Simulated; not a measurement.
# RuS3, BLYP: a self-consistent calculation at fixed positions

Program: an electronic-structure code (development build), plane waves with its own PAW datasets. The system is an isolated atom, molecule or cluster in a periodic box.

## Input

Lengths are in Å, energies in eV and positions fractional. Keys for the starting density, mixing and convergence are left out.

```yaml
crystal:
  lattice:
    - [11.760746, 0.0, 0.0]
    - [0.0, 12.977467, 0.0]
    - [0.0, 0.0, 13.060835]
  atoms:
    - { symbol: Ru, position: [0.569817866, 0.520492616, 0.467303914], spin: 2 }
    - { symbol: S, position: [0.571703712, 0.472468647, 0.614336793] }
    - { symbol: S, position: [0.428296288, 0.611859259, 0.446967131] }
    - { symbol: S, position: [0.54136417, 0.388140741, 0.385663207] }
kpoints:
  mp_grid: { grid: [1, 1, 1], shift: [0.0, 0.0, 0.0] }
magnetization:
  spin_polarized: true
scf:
  occupations: { method: gaussian, width: 0.0422 }
hamiltonian:
  pseudopotentials: { kind: paw }
  xc: blyp
basis:
  ecutwfc: 420
```

## Result

- Free energy: -8610.5126 eV per cell, -2152.6282 eV per atom (its zero depends on the PAW datasets)
- Energy extrapolated to zero smearing: -8610.5126 eV per cell
- Valence electrons: 34
- k-points at the start of the run: 1
- Spin: collinear
- Total spin moment of the cell: about 0.0 μB

Electrons near each atom are the smooth valence density's integral over a sphere (radii in Å: Ru 1.40, S 1.32). The spheres may overlap, only waves up to 11 Å⁻¹ are summed, and the values aren't ionic charges. The spin moments are the program's own, from other spheres that don't overlap.

| Atom | Electrons | Spin moment, μB |
|---|---|---|
| Ru 1 | 15.75 | 0.00 |
| S 2 | 5.42 | 0.00 |
| S 3 | 5.34 | 0.03 |
| S 4 | 5.36 | -0.03 |

Long-wave Fourier components of the smooth valence density, as its integral over the cell times exp(-iG·r), in electrons:

| h k l | d, Å | Re | Im |
|---|---|---|---|
| 0 0 1 | 13.061 | -29.2 | -5.03 |
| 0 1 0 | 12.977 | -29.7 | 1.00 |
| 1 0 0 | 11.761 | -29.6 | 7.96 |
| 0 1 1 | 9.206 | 25.5 | 1.77 |
| 0 1 -1 | 9.206 | 25.9 | -5.46 |
| 1 0 1 | 8.740 | 25.3 | -2.20 |
| 1 0 -1 | 8.740 | 25.5 | -11.4 |
| 1 1 0 | 8.715 | 27.9 | -8.49 |
| 1 -1 0 | 8.715 | 23.8 | -7.15 |
| 1 1 1 | 7.249 | -23.5 | 4.26 |
| 1 1 -1 | 7.249 | -24.3 | 12.1 |
| 1 -1 1 | 7.249 | -21.0 | 2.61 |
| 1 -1 -1 | 7.249 | -20.6 | 7.98 |
| 0 0 2 | 6.530 | 18.2 | 8.69 |

This state isn't known to be the ground state.
